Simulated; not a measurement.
# Cs2Y2Zn2Te5, BLYP: a self-consistent calculation at fixed positions

Program: an electronic-structure code (development build), plane waves with its own PAW datasets. The cell is a crystal's, with a point defect. It was generated, and needn't be a real material.

## Input

Lengths are in Å, energies in eV and positions fractional. Keys for the starting density, mixing and convergence are left out.

```yaml
crystal:
  lattice:
    - [4.280286, 0.003769, -0.002478]
    - [2.132963, -8.160307, 0.028933]
    - [0.00656, 0.041924, -11.305109]
  atoms:
    - { symbol: Cs, position: [0.719663, 0.505184, 0.739024] }
    - { symbol: Cs, position: [0.242283, 0.499105, 0.256099] }
    - { symbol: "Y", position: [0.998994, 0.992701, 0.000885] }
    - { symbol: "Y", position: [0.005731, 0.994945, 0.48807] }
    - { symbol: Zn, position: [0.481619, 0.07535, 0.746512] }
    - { symbol: Zn, position: [0.539118, 0.927533, 0.249321] }
    - { symbol: Te, position: [0.371815, 0.238343, 0.937113] }
    - { symbol: Te, position: [0.612922, 0.76498, 0.43859] }
    - { symbol: Te, position: [0.633634, 0.754182, 0.049959] }
    - { symbol: Te, position: [0.403749, 0.248056, 0.565364] }
    - { symbol: Te, position: [0.963977, 0.119048, 0.25542] }
kpoints:
  mp_grid: { grid: [4, 3, 2], shift: [0.5, 0.0, 0.5] }
magnetization:
  spin_polarized: false
scf:
  occupations: { method: methfessel_paxton, width: 0.2227 }
  lower_state_search: "off"
hamiltonian:
  pseudopotentials: { kind: paw }
  xc: blyp
basis:
  ecutwfc: 420
```

## Result

- Free energy: -60753.8951 eV per cell, -5523.0814 eV per atom (its zero depends on the PAW datasets)
- Energy extrapolated to zero smearing: -60753.9013 eV per cell
- Valence electrons: 144
- k-points at the start of the run: 12
- Spin: not polarised

Electrons near each atom are the smooth valence density's integral over a sphere (radii in Å: Cs 1.40, Y 1.40, Zn 1.40, Te 1.40). The spheres may overlap, only waves up to 11 Å⁻¹ are summed, and the values aren't ionic charges.

| Atom | Electrons |
|---|---|
| Cs 1 | 6.70 |
| Cs 2 | 6.69 |
| Y 3 | 8.85 |
| Y 4 | 8.91 |
| Zn 5 | 11.24 |
| Zn 6 | 11.40 |
| Te 7 | 14.30 |
| Te 8 | 14.36 |
| Te 9 | 14.29 |
| Te 10 | 14.30 |
| Te 11 | 14.35 |

Long-wave Fourier components of the smooth valence density, as its integral over the cell times exp(-iG·r), in electrons:

| h k l | d, Å | Re | Im |
|---|---|---|---|
| 0 0 1 | 11.305 | -1.09 | -14.5 |
| 0 1 0 | 8.162 | 38.3 | -9.36 |
| 0 1 -1 | 6.641 | -20.7 | 12.1 |
| 0 1 1 | 6.594 | 20.9 | -10.2 |
| 0 0 2 | 5.652 | 9.11 | 2.35 |
| 0 1 -2 | 4.663 | 1.65 | 8.04 |
| 0 1 2 | 4.631 | -0.87 | 13.5 |
| 1 0 0 | 4.142 | -29.2 | 4.94 |
| 1 1 0 | 4.138 | -27.5 | -2.79 |
| 0 2 0 | 4.081 | -10.9 | -10.2 |
| 1 0 1 | 3.893 | 10.2 | -14.6 |
| 1 1 -1 | 3.887 | 11.0 | 8.51 |
| 1 0 -1 | 3.885 | -6.27 | 13.8 |
| 1 1 1 | 3.885 | -16.9 | -10.3 |

This state isn't known to be the ground state.
